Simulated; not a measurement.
# SnLi8O6, PBE: a self-consistent calculation at fixed positions

Program: an electronic-structure code (development build), plane waves with its own PAW datasets. The cell is disordered. It was generated, and needn't be a real material.

## Input

Lengths are in Å, energies in eV and positions fractional. Keys for the starting density, mixing and convergence are left out.

```yaml
crystal:
  lattice:
    - [5.630293, -0.249553, 0.731236]
    - [-0.376633, 5.795757, -0.054309]
    - [0.442175, 0.359255, 4.508297]
  atoms:
    - { symbol: Sn, position: [0.53181, 0.774751, 0.189554] }
    - { symbol: Li, position: [0.903722, 0.860976, 0.376201] }
    - { symbol: Li, position: [0.741878, 0.154338, 0.738203] }
    - { symbol: Li, position: [0.591096, 0.606108, 0.698363] }
    - { symbol: Li, position: [0.260726, 0.114845, 0.148826] }
    - { symbol: Li, position: [0.182245, 0.452427, 0.876696] }
    - { symbol: Li, position: [0.134017, 0.060162, 0.687218] }
    - { symbol: Li, position: [0.169645, 0.483289, 0.376943] }
    - { symbol: Li, position: [0.818979, 0.308481, 0.22205] }
    - { symbol: O, position: [0.192598, 0.768962, 0.094093] }
    - { symbol: O, position: [0.088309, 0.722246, 0.662769] }
    - { symbol: O, position: [0.42823, 0.24787, 0.731701] }
    - { symbol: O, position: [0.483934, 0.36819, 0.394973] }
    - { symbol: O, position: [0.846503, 0.677643, 0.930019] }
    - { symbol: O, position: [0.43573, 0.908122, 0.604198] }
kpoints:
  mp_grid: { grid: [4, 3, 4], shift: [0.5, 0.5, 0.5] }
magnetization:
  spin_polarized: false
scf:
  occupations: { method: fermi_dirac }
  lower_state_search: "off"
hamiltonian:
  pseudopotentials: { kind: paw }
  xc: pbe
basis:
  ecutwfc: 420
```

## Result

- Free energy: -11059.0379 eV per cell, -737.2692 eV per atom (its zero depends on the PAW datasets)
- Energy extrapolated to zero smearing: -11058.9847 eV per cell
- Valence electrons: 74
- k-points at the start of the run: 24
- Spin: not polarised

Electrons near each atom are the smooth valence density's integral over a sphere (radii in Å: Sn 1.40, Li 1.40, O 0.95). The spheres may overlap, only waves up to 11 Å⁻¹ are summed, and the values aren't ionic charges.

| Atom | Electrons |
|---|---|
| Sn 1 | 12.65 |
| Li 2 | 3.31 |
| Li 3 | 3.07 |
| Li 4 | 3.43 |
| Li 5 | 3.20 |
| Li 6 | 3.43 |
| Li 7 | 3.54 |
| Li 8 | 3.62 |
| Li 9 | 2.99 |
| O 10 | 5.64 |
| O 11 | 5.58 |
| O 12 | 5.63 |
| O 13 | 5.58 |
| O 14 | 5.62 |
| O 15 | 5.58 |

Long-wave Fourier components of the smooth valence density, as the integral over the cell of the density times exp(-iG·r), in electrons:

| h k l | d, Å | Re | Im |
|---|---|---|---|
| 0 1 0 | 5.750 | -0.34 | 16.5 |
| 1 0 0 | 5.498 | -12.4 | -7.78 |
| 0 0 1 | 4.414 | -0.27 | 0.00 |
| 1 -1 0 | 4.252 | -1.82 | -5.21 |
| 1 0 1 | 3.907 | 7.26 | 8.14 |
| 1 1 0 | 3.744 | -2.85 | 1.44 |
| 0 1 1 | 3.665 | 4.36 | 9.04 |
| 0 1 -1 | 3.358 | -7.20 | 6.09 |
| 1 -1 1 | 3.247 | 10.7 | 0.52 |
| 1 1 1 | 3.217 | -12.5 | -8.59 |
| 1 0 -1 | 3.111 | 2.82 | -2.57 |
| 1 -1 -1 | 2.906 | -10.9 | 2.11 |
| 0 2 0 | 2.875 | -18.4 | 4.55 |
| 2 0 0 | 2.749 | 8.07 | -1.89 |

This state isn't known to be the ground state.
